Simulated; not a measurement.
# Se8Na8Cu7, a composed functional: a self-consistent calculation at fixed positions

Program: an electronic-structure code (development build), plane waves with its own PAW datasets. The cell is a crystal's, with a point defect. It was generated, and needn't be a real material.

## Input

Lengths are in Å, energies in eV and positions fractional. Keys for the starting density, mixing and convergence are left out.

```yaml
crystal:
  lattice:
    - [8.307433, -0.050246, -0.019601]
    - [-0.050246, 8.322837, -0.004805]
    - [-0.016303, -0.003996, 6.921108]
  atoms:
    - { symbol: Se, position: [0.12467, 0.129201, 0.721857] }
    - { symbol: Se, position: [0.127715, 0.624863, 0.71679] }
    - { symbol: Se, position: [0.619068, 0.125188, 0.728678] }
    - { symbol: Se, position: [0.630465, 0.622042, 0.724689] }
    - { symbol: Se, position: [0.371549, 0.377287, 0.270662] }
    - { symbol: Se, position: [0.378124, 0.876389, 0.272905] }
    - { symbol: Se, position: [0.876815, 0.377099, 0.269142] }
    - { symbol: Se, position: [0.874136, 0.874505, 0.286939] }
    - { symbol: Na, position: [0.128822, 0.13211, 0.148118] }
    - { symbol: Na, position: [0.122112, 0.619573, 0.154607] }
    - { symbol: Na, position: [0.635292, 0.127657, 0.148602] }
    - { symbol: Na, position: [0.625791, 0.622744, 0.150834] }
    - { symbol: Na, position: [0.376855, 0.374925, 0.84528] }
    - { symbol: Na, position: [0.374257, 0.880864, 0.844107] }
    - { symbol: Na, position: [0.874427, 0.381147, 0.850673] }
    - { symbol: Na, position: [0.879799, 0.868972, 0.841633] }
    - { symbol: Cu, position: [0.375054, 0.624718, 0.496964], spin: 1.0 }
    - { symbol: Cu, position: [0.880772, 0.126833, 0.491914], spin: 1.0 }
    - { symbol: Cu, position: [0.877868, 0.620777, 0.494575], spin: 1.0 }
    - { symbol: Cu, position: [0.12409, 0.372386, 0.496332], spin: 1.0 }
    - { symbol: Cu, position: [0.132517, 0.877429, 0.49942], spin: 1.0 }
    - { symbol: Cu, position: [0.626755, 0.370354, 0.494034], spin: 1.0 }
    - { symbol: Cu, position: [0.618697, 0.870561, 0.492292], spin: 1.0 }
kpoints:
  mp_grid: { grid: [2, 2, 3], shift: [0.0, 0.5, 0.0] }
magnetization:
  spin_polarized: true
scf:
  occupations: { method: fermi_dirac }
hamiltonian:
  pseudopotentials: { kind: paw }
  xc: { exchange: { slater: 0.56, rpw86: 0.44 }, correlation: pbesol }
total_charge: 1
basis:
  ecutwfc: 420
```

## Result

- Free energy: -101286.2272 eV per cell, -4403.7490 eV per atom (its zero depends on the PAW datasets)
- Energy extrapolated to zero smearing: -101286.0652 eV per cell
- Valence electrons: 332
- k-points at the start of the run: 6
- Spin: collinear, with every site's spin moment under 0.01 μB

Electrons near each atom are the smooth valence density's integral over a sphere (radii in Å: Se 1.40, Na 1.40, Cu 1.40). The spheres may overlap, only waves up to 11 Å⁻¹ are summed, and the values aren't ionic charges.

| Atom | Electrons |
|---|---|
| Se 1 | 15.00 |
| Se 2 | 15.05 |
| Se 3 | 14.93 |
| Se 4 | 15.02 |
| Se 5 | 15.00 |
| Se 6 | 15.00 |
| Se 7 | 15.06 |
| Se 8 | 15.06 |
| Na 9 | 8.29 |
| Na 10 | 8.31 |
| Na 11 | 8.30 |
| Na 12 | 8.32 |
| Na 13 | 8.30 |
| Na 14 | 8.29 |
| Na 15 | 8.32 |
| Na 16 | 8.29 |
| Cu 17 | 18.37 |
| Cu 18 | 18.37 |
| Cu 19 | 18.43 |
| Cu 20 | 18.38 |
| Cu 21 | 18.36 |
| Cu 22 | 18.33 |
| Cu 23 | 18.37 |

Long-wave Fourier components of the smooth valence density, as its integral over the cell times exp(-iG·r), in electrons:

| h k l | d, Å | Re | Im |
|---|---|---|---|
| 0 1 0 | 8.322 | -14.6 | 11.2 |
| 1 0 0 | 8.307 | 13.0 | 11.2 |
| 0 0 1 | 6.921 | -107 | -3.47 |
| 1 -1 0 | 5.915 | -1.62 | 16.8 |
| 1 1 0 | 5.844 | 14.9 | -3.30 |
| 1 0 -1 | 5.330 | -14.9 | -9.51 |
| 0 1 -1 | 5.324 | 11.3 | -14.8 |
| 0 1 1 | 5.318 | 11.0 | -12.8 |
| 1 0 1 | 5.305 | -11.8 | -10.7 |
| 1 -1 -1 | 4.502 | -3.59 | -17.6 |
| 1 -1 1 | 4.491 | 3.95 | -16.3 |
| 1 1 -1 | 4.474 | -16.3 | 1.48 |
| 1 1 1 | 4.456 | -17.1 | 1.13 |
| 0 2 0 | 4.161 | -0.36 | 16.1 |

This state isn't known to be the ground state.
